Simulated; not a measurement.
# Tl4C4KO3Ta, r2SCAN: a self-consistent calculation at fixed positions

Program: an electronic-structure code (development build), plane waves with its own PAW datasets. The cell is a stack of two films. It was generated, and needn't be a real material.

## Input

Lengths are in Å, energies in eV and positions fractional. Keys for the starting density, mixing and convergence are left out.

```yaml
crystal:
  lattice:
    - [3.978739, -0.001622, 0.000177]
    - [0.001622, -3.857194, -0.051001]
    - [0.000903, 0.260418, 20.426313]
  atoms:
    - { symbol: Tl, position: [0.582503, 0.0795, 0.050066] }
    - { symbol: Tl, position: [0.609386, 0.068689, 0.246374] }
    - { symbol: Tl, position: [0.579733, 0.059023, 0.438976] }
    - { symbol: Tl, position: [0.589833, 0.076127, 0.634761] }
    - { symbol: C, position: [0.077524, 0.579, 0.144318] }
    - { symbol: C, position: [0.087974, 0.564351, 0.344281] }
    - { symbol: C, position: [0.091529, 0.586341, 0.54144] }
    - { symbol: C, position: [0.081411, 0.573661, 0.733919] }
    - { symbol: K, position: [0.479226, 0.564782, 0.943424] }
    - { symbol: O, position: [0.994497, 0.576517, 0.847818] }
    - { symbol: O, position: [0.497734, 0.068377, 0.845944] }
    - { symbol: O, position: [0.978399, 0.074112, 0.944048] }
    - { symbol: Ta, position: [0.970757, 0.057298, 0.846679] }
kpoints:
  mp_grid: { grid: [5, 5, 1], shift: [0.5, 0.0, 0.0] }
magnetization:
  spin_polarized: false
scf:
  occupations: { method: fermi_dirac }
  lower_state_search: "off"
hamiltonian:
  pseudopotentials: { kind: paw }
  xc: r2scan
basis:
  ecutwfc: 500
```

## Result

- Free energy: -60010.5877 eV per cell, -4616.1991 eV per atom (its zero depends on the PAW datasets)
- Energy extrapolated to zero smearing: -60010.4046 eV per cell
- Valence electrons: 108
- k-points at the start of the run: 13
- Spin: not polarised

Electrons near each atom are the smooth valence density's integral over a sphere (radii in Å: Tl 1.40, C 1.06, K 1.40, O 0.95, Ta 1.40). The spheres may overlap, only waves up to 11 Å⁻¹ are summed, and the values aren't ionic charges.

| Atom | Electrons |
|---|---|
| Tl 1 | 11.17 |
| Tl 2 | 11.08 |
| Tl 3 | 11.09 |
| Tl 4 | 11.08 |
| C 5 | 2.95 |
| C 6 | 2.94 |
| C 7 | 2.93 |
| C 8 | 2.94 |
| K 9 | 7.96 |
| O 10 | 5.84 |
| O 11 | 5.81 |
| O 12 | 5.65 |
| Ta 13 | 11.84 |

Long-wave Fourier components of the smooth valence density, as its integral over the cell times exp(-iG·r), in electrons:

| h k l | d, Å | Re | Im |
|---|---|---|---|
| 0 0 1 | 20.421 | 16.1 | 12.0 |
| 0 0 2 | 10.210 | 4.76 | 17.4 |
| 0 0 3 | 6.807 | -5.88 | 12.6 |
| 0 0 4 | 5.105 | -10.6 | 0.62 |
| 0 0 5 | 4.084 | 4.42 | -30.4 |
| 1 0 0 | 3.979 | -12.7 | 14.6 |
| 1 0 1 | 3.905 | 9.05 | 11.2 |
| 1 0 -1 | 3.905 | 2.86 | -11.8 |
| 0 1 0 | 3.856 | 27.9 | -12.2 |
| 0 1 -1 | 3.807 | 1.32 | -0.77 |
| 0 1 1 | 3.771 | 0.21 | -1.52 |
| 1 0 2 | 3.707 | -6.72 | 11.9 |
| 1 0 -2 | 3.707 | -10.7 | -10.6 |
| 0 1 -2 | 3.639 | 2.23 | -2.46 |

This state isn't known to be the ground state.
